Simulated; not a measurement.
# Au4S8Na4, r2SCAN: a self-consistent calculation at fixed positions

Program: an electronic-structure code (development build), plane waves with its own PAW datasets. The cell is a known structure type with other elements put in, at an estimated volume. It was generated, and needn't be a real material.

## Input

Lengths are in Å, energies in eV and positions fractional. Keys for the starting density, mixing and convergence are left out.

```yaml
crystal:
  lattice:
    - [6.749579, 0.0, 0.0]
    - [0.0, 8.084819, 0.0]
    - [-1.705362, 0.0, 6.263804]
  atoms:
    - { symbol: Au, position: [0.2176, 0.6311, 0.0087] }
    - { symbol: Au, position: [0.7824, 0.1311, 0.4913] }
    - { symbol: Au, position: [0.7824, 0.3689, 0.9913] }
    - { symbol: Au, position: [0.2176, 0.8689, 0.5087] }
    - { symbol: S, position: [0.4157, 0.8314, 0.2506] }
    - { symbol: S, position: [0.5843, 0.3314, 0.2494] }
    - { symbol: S, position: [0.5843, 0.1686, 0.7494] }
    - { symbol: S, position: [0.4157, 0.6686, 0.7506] }
    - { symbol: Na, position: [0.275, 0.366, 0.488] }
    - { symbol: Na, position: [0.725, 0.866, 0.012] }
    - { symbol: Na, position: [0.725, 0.634, 0.512] }
    - { symbol: Na, position: [0.275, 0.134, 0.988] }
    - { symbol: S, position: [0.9795, 0.5764, 0.2122] }
    - { symbol: S, position: [0.0205, 0.0764, 0.2878] }
    - { symbol: S, position: [0.0205, 0.4236, 0.7878] }
    - { symbol: S, position: [0.9795, 0.9236, 0.7122] }
kpoints:
  mp_grid: { grid: [3, 3, 3], shift: [0.5, 0.5, 0.0] }
magnetization:
  spin_polarized: false
scf:
  occupations: { method: fermi_dirac }
  lower_state_search: "off"
hamiltonian:
  pseudopotentials: { kind: paw }
  xc: r2scan
total_charge: 2
basis:
  ecutwfc: 500
```

## Result

- Free energy: -65877.2106 eV per cell, -4117.3257 eV per atom (its zero depends on the PAW datasets)
- Energy extrapolated to zero smearing: -65877.0291 eV per cell
- Valence electrons: 158
- k-points at the start of the run: 10
- Spin: not polarised

Electrons near each atom are the smooth valence density's integral over a sphere (radii in Å: Au 1.40, S 1.32, Na 1.40). The spheres may overlap, only waves up to 11 Å⁻¹ are summed, and the values aren't ionic charges.

| Atom | Electrons |
|---|---|
| Au 1 | 17.90 |
| Au 2 | 17.90 |
| Au 3 | 17.90 |
| Au 4 | 17.90 |
| S 5 | 5.23 |
| S 6 | 5.23 |
| S 7 | 5.23 |
| S 8 | 5.23 |
| Na 9 | 8.22 |
| Na 10 | 8.22 |
| Na 11 | 8.22 |
| Na 12 | 8.22 |
| S 13 | 5.26 |
| S 14 | 5.26 |
| S 15 | 5.26 |
| S 16 | 5.26 |

Long-wave Fourier components of the smooth valence density, as its integral over the cell times exp(-iG·r), in electrons:

| h k l | d, Å | Re | Im |
|---|---|---|---|
| 1 0 0 | 6.513 | 11.1 | 0.00 |
| 1 1 0 | 5.072 | 29.0 | 0.00 |
| 1 -1 0 | 5.072 | -29.0 | 0.00 |
| 0 1 1 | 4.952 | -25.3 | 0.00 |
| 0 1 -1 | 4.952 | -25.3 | 0.00 |
| 1 1 -1 | 4.407 | -12.4 | 0.00 |
| 1 -1 -1 | 4.407 | -12.4 | 0.00 |
| 0 2 0 | 4.042 | -6.90 | 0.00 |
| 1 1 1 | 3.598 | -14.3 | 0.00 |
| 1 -1 1 | 3.598 | -14.3 | 0.00 |
| 1 2 0 | 3.435 | 12.5 | 0.00 |
| 1 -2 0 | 3.435 | 12.5 | 0.00 |
| 0 2 1 | 3.397 | 0.05 | 0.00 |
| 0 2 -1 | 3.397 | -0.05 | 0.00 |

This state isn't known to be the ground state.
